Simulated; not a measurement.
# Na3F6PH4Pt, a composed functional: a self-consistent calculation at fixed positions

Program: an electronic-structure code (development build), plane waves with its own PAW datasets. The cell is a stack of two films. It was generated, and needn't be a real material.

## Input

Lengths are in Å, energies in eV and positions fractional. Keys for the starting density, mixing and convergence are left out.

```yaml
crystal:
  lattice:
    - [5.150699, -0.075098, 0.040802]
    - [-2.527395, 4.477485, -0.084654]
    - [0.072382, -0.131639, 9.15507]
  atoms:
    - { symbol: Na, position: [0.507707, 0.1394, 0.309705] }
    - { symbol: F, position: [0.699907, 0.944529, 0.159534] }
    - { symbol: F, position: [0.130959, 0.97907, 0.150948] }
    - { symbol: F, position: [0.322272, 0.338129, 0.446595] }
    - { symbol: F, position: [0.903226, 0.361319, 0.434138] }
    - { symbol: F, position: [0.323, 0.76359, 0.44766] }
    - { symbol: F, position: [0.700094, 0.552483, 0.151881] }
    - { symbol: P, position: [0.841508, 0.806114, 0.045353] }
    - { symbol: H, position: [0.343089, 0.81783, 0.828674] }
    - { symbol: H, position: [0.904658, 0.398386, 0.848643] }
    - { symbol: H, position: [0.061311, 0.228475, 0.64898] }
    - { symbol: H, position: [0.482524, 0.638267, 0.659159] }
    - { symbol: Pt, position: [0.177981, 0.517011, 0.753319] }
    - { symbol: Na, position: [0.520617, 0.173837, 0.653911] }
    - { symbol: Na, position: [0.840542, 0.821746, 0.855156] }
kpoints:
  mp_grid: { grid: [4, 4, 2], shift: [0.0, 0.5, 0.0] }
magnetization:
  spin_polarized: false
scf:
  occupations: { method: fermi_dirac }
  lower_state_search: "off"
hamiltonian:
  pseudopotentials: { kind: paw }
  xc: { exchange: pbe, correlation: none }
basis:
  ecutwfc: 420
```

## Result

- Free energy: -22410.6064 eV per cell, -1494.0404 eV per atom (its zero depends on the PAW datasets)
- Energy extrapolated to zero smearing: -22410.4358 eV per cell
- Valence electrons: 96
- k-points at the start of the run: 16
- Spin: not polarised

Electrons near each atom are the smooth valence density's integral over a sphere (radii in Å: Na 1.40, F 0.96, P 1.39, H 0.66, Pt 1.40). The spheres may overlap, only waves up to 11 Å⁻¹ are summed, and the values aren't ionic charges.

| Atom | Electrons |
|---|---|
| Na 1 | 8.69 |
| F 2 | 6.82 |
| F 3 | 6.80 |
| F 4 | 6.50 |
| F 5 | 6.49 |
| F 6 | 6.49 |
| F 7 | 6.88 |
| P 8 | 8.71 |
| H 9 | 0.83 |
| H 10 | 0.82 |
| H 11 | 0.73 |
| H 12 | 0.71 |
| Pt 13 | 17.58 |
| Na 14 | 8.26 |
| Na 15 | 9.12 |

Long-wave Fourier components of the smooth valence density, as its integral over the cell times exp(-iG·r), in electrons:

| h k l | d, Å | Re | Im |
|---|---|---|---|
| 0 0 1 | 9.151 | -6.17 | 0.64 |
| 0 0 2 | 4.576 | -15.8 | -0.32 |
| 1 -1 0 | 4.462 | -5.66 | 1.05 |
| 1 0 0 | 4.449 | -3.11 | -3.68 |
| 0 1 0 | 4.439 | -2.85 | -0.46 |
| 1 -1 1 | 4.056 | 5.25 | -7.95 |
| 0 1 -1 | 4.040 | 11.9 | 34.4 |
| 1 0 -1 | 4.002 | 0.12 | 6.99 |
| 1 0 1 | 4.000 | 23.2 | 25.0 |
| 1 -1 -1 | 3.967 | 32.0 | 2.65 |
| 0 1 1 | 3.950 | 4.49 | 2.78 |
| 1 -1 2 | 3.240 | -1.30 | -7.52 |
| 0 1 -2 | 3.233 | 1.35 | 7.92 |
| 1 0 -2 | 3.191 | -4.06 | -3.67 |

This state isn't known to be the ground state.
